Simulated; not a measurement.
# Li4Cr2Sn2Se8, a composed functional: a self-consistent calculation at fixed positions

Program: an electronic-structure code (development build), plane waves with its own PAW datasets. The cell is a known structure type with other elements put in, at an estimated volume. It was generated, and needn't be a real material.

## Input

Lengths are in Å, energies in eV and positions fractional. Keys for the starting density, mixing and convergence are left out.

```yaml
crystal:
  lattice:
    - [6.69569332, 0.0, 0.0]
    - [0.0, 7.04175642, 0.0]
    - [-0.0072715, 0.0, 8.33696434]
  atoms:
    - { symbol: Li, position: [0.375, 0.159, 0.358] }
    - { symbol: Li, position: [0.875, 0.841, 0.858] }
    - { symbol: Li, position: [0.371, 0.6693, 0.092] }
    - { symbol: Li, position: [0.871, 0.3307, 0.592] }
    - { symbol: Cr, position: [0.36664, 0.67509, 0.61002] }
    - { symbol: Cr, position: [0.86664, 0.32491, 0.11002] }
    - { symbol: Sn, position: [0.86643, 0.82667, 0.35889] }
    - { symbol: Sn, position: [0.36643, 0.17333, 0.85889] }
    - { symbol: Se, position: [0.48956, 0.8181, 0.36109] }
    - { symbol: Se, position: [0.98956, 0.1819, 0.86109] }
    - { symbol: Se, position: [0.48933, 0.343, 0.61073] }
    - { symbol: Se, position: [0.98933, 0.657, 0.11073] }
    - { symbol: Se, position: [0.48955, 0.83501, 0.8544] }
    - { symbol: Se, position: [0.98955, 0.16499, 0.3544] }
    - { symbol: Se, position: [0.997, 0.67102, 0.60871] }
    - { symbol: Se, position: [0.497, 0.32898, 0.10871] }
kpoints:
  mp_grid: { grid: [3, 3, 2], shift: [0.0, 0.0, 0.5] }
magnetization:
  spin_polarized: false
scf:
  occupations: { method: gaussian, width: 0.0308 }
  lower_state_search: "off"
hamiltonian:
  pseudopotentials: { kind: paw }
  xc:
    exchange: { pbe: { weight: 1.0, kappa: 1.052, mu: 0.125 } }
    correlation: { pbe: { weight: 1.0, beta: 0.036 } }
basis:
  ecutwfc: 420
```

## Result

- Free energy: -62883.2873 eV per cell, -3930.2055 eV per atom (its zero depends on the PAW datasets)
- Energy extrapolated to zero smearing: -62883.2830 eV per cell
- Valence electrons: 196
- k-points at the start of the run: 6
- Spin: not polarised

Electrons near each atom are the smooth valence density's integral over a sphere (radii in Å: Li 1.40, Cr 1.40, Sn 1.40, Se 1.40). The spheres may overlap, only waves up to 11 Å⁻¹ are summed, and the values aren't ionic charges.

| Atom | Electrons |
|---|---|
| Li 1 | 2.78 |
| Li 2 | 2.78 |
| Li 3 | 2.82 |
| Li 4 | 2.82 |
| Cr 5 | 13.22 |
| Cr 6 | 13.22 |
| Sn 7 | 12.42 |
| Sn 8 | 12.42 |
| Se 9 | 15.12 |
| Se 10 | 15.12 |
| Se 11 | 15.10 |
| Se 12 | 15.10 |
| Se 13 | 15.12 |
| Se 14 | 15.12 |
| Se 15 | 15.11 |
| Se 16 | 15.11 |

Long-wave Fourier components of the smooth valence density, as its integral over the cell times exp(-iG·r), in electrons:

| h k l | d, Å | Re | Im |
|---|---|---|---|
| 0 1 0 | 7.042 | -3.00 | 0.00 |
| 0 1 1 | 5.380 | 0.89 | -26.1 |
| 0 1 -1 | 5.380 | -0.89 | -26.1 |
| 1 0 -1 | 5.223 | -17.8 | 21.9 |
| 1 0 1 | 5.218 | 23.5 | -14.9 |
| 1 1 0 | 4.852 | 2.51 | -2.61 |
| 1 -1 0 | 4.852 | -2.51 | 2.61 |
| 1 1 -1 | 4.195 | -9.27 | -7.66 |
| 1 -1 -1 | 4.195 | -9.27 | -7.66 |
| 1 1 1 | 4.193 | -9.47 | -9.46 |
| 1 -1 1 | 4.193 | -9.47 | -9.46 |
| 0 0 2 | 4.168 | -0.33 | -2.01 |
| 0 1 2 | 3.587 | -14.3 | 67.8 |
| 0 1 -2 | 3.587 | -14.3 | -67.8 |

This state isn't known to be the ground state.
